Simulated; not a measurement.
# Sn6O12, PBE: a self-consistent calculation at fixed positions

Program: an electronic-structure code (development build), plane waves with its own PAW datasets. The cell is a slab in vacuum. It was generated, and needn't be a real material.

## Input

Lengths are in Å, energies in eV and positions fractional. Keys for the starting density, mixing and convergence are left out.

```yaml
crystal:
  lattice:
    - [4.815331, 0.0, 0.0]
    - [-0.003266, 3.259235, 0.0]
    - [0.0, 0.0, 28.49186979]
  atoms:
    - { symbol: Sn, position: [0.003293, 0.002424, 0.26820973] }
    - { symbol: Sn, position: [0.036664, 0.105296, 0.422551] }
    - { symbol: Sn, position: [0.00902, 0.042939, 0.60828262] }
    - { symbol: Sn, position: [0.49076, 0.559712, 0.34353264] }
    - { symbol: Sn, position: [0.452657, 0.525969, 0.52207423] }
    - { symbol: Sn, position: [0.560023, 0.553676, 0.69001187] }
    - { symbol: O, position: [0.355455, 0.9645, 0.30879797] }
    - { symbol: O, position: [0.289044, 0.877463, 0.48137212] }
    - { symbol: O, position: [0.289377, 0.059689, 0.66040005] }
    - { symbol: O, position: [0.788536, 0.506338, 0.30045178] }
    - { symbol: O, position: [0.801096, 0.47138, 0.45649012] }
    - { symbol: O, position: [0.828573, 0.476878, 0.63003934] }
    - { symbol: O, position: [0.680198, 0.017803, 0.37835984] }
    - { symbol: O, position: [0.722901, 0.973011, 0.55148755] }
    - { symbol: O, position: [0.755353, 0.038086, 0.718409] }
    - { symbol: O, position: [0.21651, 0.481236, 0.38936077] }
    - { symbol: O, position: [0.161417, 0.510128, 0.57391567] }
    - { symbol: O, position: [0.203977, 0.614148, 0.73179027] }
kpoints:
  mp_grid: { grid: [4, 6, 1], shift: [0.0, 0.0, 0.0] }
magnetization:
  spin_polarized: false
scf:
  occupations: { method: fermi_dirac }
hamiltonian:
  pseudopotentials: { kind: paw }
  xc: pbe
basis:
  ecutwfc: 420
efield:
  axis: 3
  dipole_correction: true
```

## Result

- Free energy: -42940.1851 eV per cell, -2385.5658 eV per atom (its zero depends on the PAW datasets)
- Energy extrapolated to zero smearing: -42940.0349 eV per cell
- Valence electrons: 156
- k-points at the start of the run: 14
- Spin: not polarised

Electrons near each atom are the smooth valence density's integral over a sphere (radii in Å: Sn 1.40, O 0.95). The spheres may overlap, only waves up to 11 Å⁻¹ are summed, and the values aren't ionic charges.

| Atom | Electrons |
|---|---|
| Sn 1 | 12.33 |
| Sn 2 | 12.92 |
| Sn 3 | 13.21 |
| Sn 4 | 13.53 |
| Sn 5 | 12.60 |
| Sn 6 | 12.46 |
| O 7 | 5.90 |
| O 8 | 5.75 |
| O 9 | 5.63 |
| O 10 | 5.79 |
| O 11 | 5.61 |
| O 12 | 5.89 |
| O 13 | 5.72 |
| O 14 | 5.61 |
| O 15 | 5.55 |
| O 16 | 5.94 |
| O 17 | 5.79 |
| O 18 | 5.26 |

Long-wave Fourier components of the smooth valence density, as its integral over the cell times exp(-iG·r), in electrons:

| h k l | d, Å | Re | Im |
|---|---|---|---|
| 0 0 1 | 28.492 | -96.0 | -4.00 |
| 0 0 2 | 14.246 | -7.69 | 1.13 |
| 0 0 3 | 9.497 | 39.8 | 3.00 |
| 0 0 4 | 7.123 | -3.32 | -2.23 |
| 0 0 5 | 5.698 | -17.6 | 0.77 |
| 1 0 0 | 4.815 | 3.20 | -1.84 |
| 0 0 6 | 4.749 | -2.72 | -2.70 |
| 1 0 1 | 4.748 | -2.43 | -1.47 |
| 1 0 -1 | 4.748 | 1.05 | 7.97 |
| 1 0 2 | 4.562 | 3.29 | -11.1 |
| 1 0 -2 | 4.562 | -2.33 | -0.49 |
| 1 0 3 | 4.295 | -5.86 | 17.6 |
| 1 0 -3 | 4.295 | -2.79 | -6.57 |
| 0 0 7 | 4.070 | 17.3 | 3.85 |

This state isn't known to be the ground state.
